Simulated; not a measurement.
# Te4Ni6Bi4, PBE: a self-consistent calculation at fixed positions

Program: an electronic-structure code (development build), plane waves with its own PAW datasets. The cell is a known structure type with other elements put in, then strained and with its atoms displaced. It was generated, and needn't be a real material.

## Input

Lengths are in Å, energies in eV and positions fractional. Keys for the starting density, mixing and convergence are left out.

```yaml
crystal:
  lattice:
    - [5.810818, 4.312761, -0.063229]
    - [5.706265, -4.169441, -0.071536]
    - [-0.046123, -4.247893, -6.148197]
  atoms:
    - { symbol: Te, position: [0.512897, 0.720254, 0.161022] }
    - { symbol: Te, position: [0.090921, 0.658009, 0.843199] }
    - { symbol: Te, position: [0.463966, 0.298618, 0.817785] }
    - { symbol: Te, position: [0.936695, 0.36038, 0.191408] }
    - { symbol: Ni, position: [0.958328, 0.021914, 0.494609] }
    - { symbol: Ni, position: [0.47552, 0.510973, 0.491912] }
    - { symbol: Bi, position: [0.515051, 0.199274, 0.300655] }
    - { symbol: Bi, position: [0.48634, 0.739292, 0.692746] }
    - { symbol: Ni, position: [0.244067, 0.981871, 0.245965] }
    - { symbol: Ni, position: [0.780479, 0.978298, 0.810916] }
    - { symbol: Bi, position: [0.017015, 0.252109, 0.758912] }
    - { symbol: Bi, position: [0.008422, 0.765557, 0.260071] }
    - { symbol: Ni, position: [0.815255, 0.68006, 0.535971] }
    - { symbol: Ni, position: [0.219581, 0.290675, 0.478964] }
kpoints:
  mp_grid: { grid: [3, 3, 3], shift: [0.5, 0.0, 0.5] }
magnetization:
  spin_polarized: false
scf:
  occupations: { method: fermi_dirac }
  lower_state_search: "off"
hamiltonian:
  pseudopotentials: { kind: paw }
  xc: pbe
basis:
  ecutwfc: 420
```

## Result

- Free energy: -112543.6190 eV per cell, -8038.8299 eV per atom (its zero depends on the PAW datasets)
- Energy extrapolated to zero smearing: -112543.4966 eV per cell
- Valence electrons: 232
- k-points at the start of the run: 14
- Spin: not polarised

Electrons near each atom are the smooth valence density's integral over a sphere (radii in Å: Te 1.40, Ni 1.38, Bi 1.40). The spheres may overlap, only waves up to 11 Å⁻¹ are summed, and the values aren't ionic charges.

| Atom | Electrons |
|---|---|
| Te 1 | 14.10 |
| Te 2 | 14.23 |
| Te 3 | 14.21 |
| Te 4 | 14.30 |
| Ni 5 | 17.49 |
| Ni 6 | 17.72 |
| Bi 7 | 12.76 |
| Bi 8 | 12.83 |
| Ni 9 | 17.54 |
| Ni 10 | 17.40 |
| Bi 11 | 12.78 |
| Bi 12 | 12.82 |
| Ni 13 | 17.66 |
| Ni 14 | 17.85 |

Long-wave Fourier components of the smooth valence density, as its integral over the cell times exp(-iG·r), in electrons:

| h k l | d, Å | Re | Im |
|---|---|---|---|
| 0 0 1 | 6.144 | -42.5 | -1.79 |
| 1 0 0 | 6.038 | 10.4 | -5.54 |
| 1 0 -1 | 6.009 | 18.0 | 1.32 |
| 0 1 1 | 5.939 | 6.58 | -2.01 |
| 0 1 0 | 5.892 | 2.92 | 3.85 |
| 1 1 0 | 5.757 | 1.26 | 4.59 |
| 1 -1 -1 | 4.240 | -18.7 | -10.9 |
| 1 1 1 | 4.228 | -30.6 | 1.48 |
| 1 1 -1 | 4.174 | 30.1 | 2.38 |
| 1 0 1 | 3.532 | -21.7 | 3.56 |
| 0 1 2 | 3.516 | -3.84 | 10.4 |
| 1 0 -2 | 3.515 | -6.78 | 0.00 |
| 1 -1 -2 | 3.494 | 37.3 | 7.28 |
| 0 1 -1 | 3.487 | 7.57 | 10.4 |

This state isn't known to be the ground state.
